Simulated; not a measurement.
# S4Ti2, HSE06: a self-consistent calculation at fixed positions

Program: an electronic-structure code (development build), plane waves with its own PAW datasets. The cell is strained, with displaced atoms. It was generated, and needn't be a real material.

## Input

Lengths are in Å, energies in eV and positions fractional. Keys for the starting density, mixing and convergence are left out.

```yaml
crystal:
  lattice:
    - [5.132356, 2.962641, -0.000433]
    - [-1.71097, 2.962962, -7.0e-05]
    - [3.42136, -0.00047, 5.710674]
  atoms:
    - { symbol: S, position: [0.025154, 0.639943, 0.275584] }
    - { symbol: S, position: [0.528861, 0.150094, 0.243424] }
    - { symbol: S, position: [0.457304, 0.830217, 0.747068] }
    - { symbol: S, position: [0.964812, 0.317269, 0.744921] }
    - { symbol: Ti, position: [0.00946, 0.006042, 0.984214] }
    - { symbol: Ti, position: [0.505193, 0.493078, 0.001061] }
kpoints:
  mp_grid: { grid: [2, 4, 2], shift: [0, 0, 0] }
magnetization:
  spin_polarized: false
scf:
  occupations: { method: gaussian, width: 0.2895 }
hamiltonian:
  pseudopotentials: { kind: paw }
  xc: hse06
basis:
  ecutwfc: 420
```

## Result

The hybrid ran on the mesh above. Its free energy and density were then corrected to a 4×6×3 mesh, by adding the change that a PBE run showed between the two meshes.

- Free energy: -8616.1803 eV per cell, -1436.0301 eV per atom (its zero depends on the PAW datasets)
- Valence electrons: 48
- k-points at the start of the run: 12
- Spin: not polarised

Electrons near each atom are the smooth valence density's integral over a sphere (radii in Å: S 1.32, Ti 1.40). The spheres may overlap, only waves up to 11 Å⁻¹ are summed, and the values aren't ionic charges.

| Atom | Electrons |
|---|---|
| S 1 | 5.26 |
| S 2 | 5.42 |
| S 3 | 5.40 |
| S 4 | 5.44 |
| Ti 5 | 10.94 |
| Ti 6 | 10.98 |

Long-wave Fourier components of the smooth valence density, as its integral over the cell times exp(-iG·r), in electrons:

| h k l | d, Å | Re | Im |
|---|---|---|---|
| 0 0 1 | 5.711 | 19.2 | 0.94 |
| 1 0 0 | 5.261 | 0.07 | -0.38 |
| 1 0 1 | 5.260 | -0.65 | 0.95 |
| 0 1 -1 | 3.278 | 0.39 | -2.27 |
| 0 1 0 | 3.277 | 0.09 | -0.89 |
| 1 0 -1 | 3.203 | -0.92 | -0.97 |
| 1 0 2 | 3.203 | 0.19 | 2.56 |
| 1 -1 1 | 2.963 | 7.02 | 0.50 |
| 2 0 1 | 2.963 | 9.60 | -0.90 |
| 1 1 0 | 2.963 | 10.6 | -1.14 |
| 0 0 2 | 2.855 | 4.12 | 1.59 |
| 1 -1 0 | 2.630 | 6.96 | -0.25 |
| 2 0 0 | 2.630 | 20.0 | -0.59 |
| 1 -1 2 | 2.630 | 18.3 | -0.10 |

This state isn't known to be the ground state.
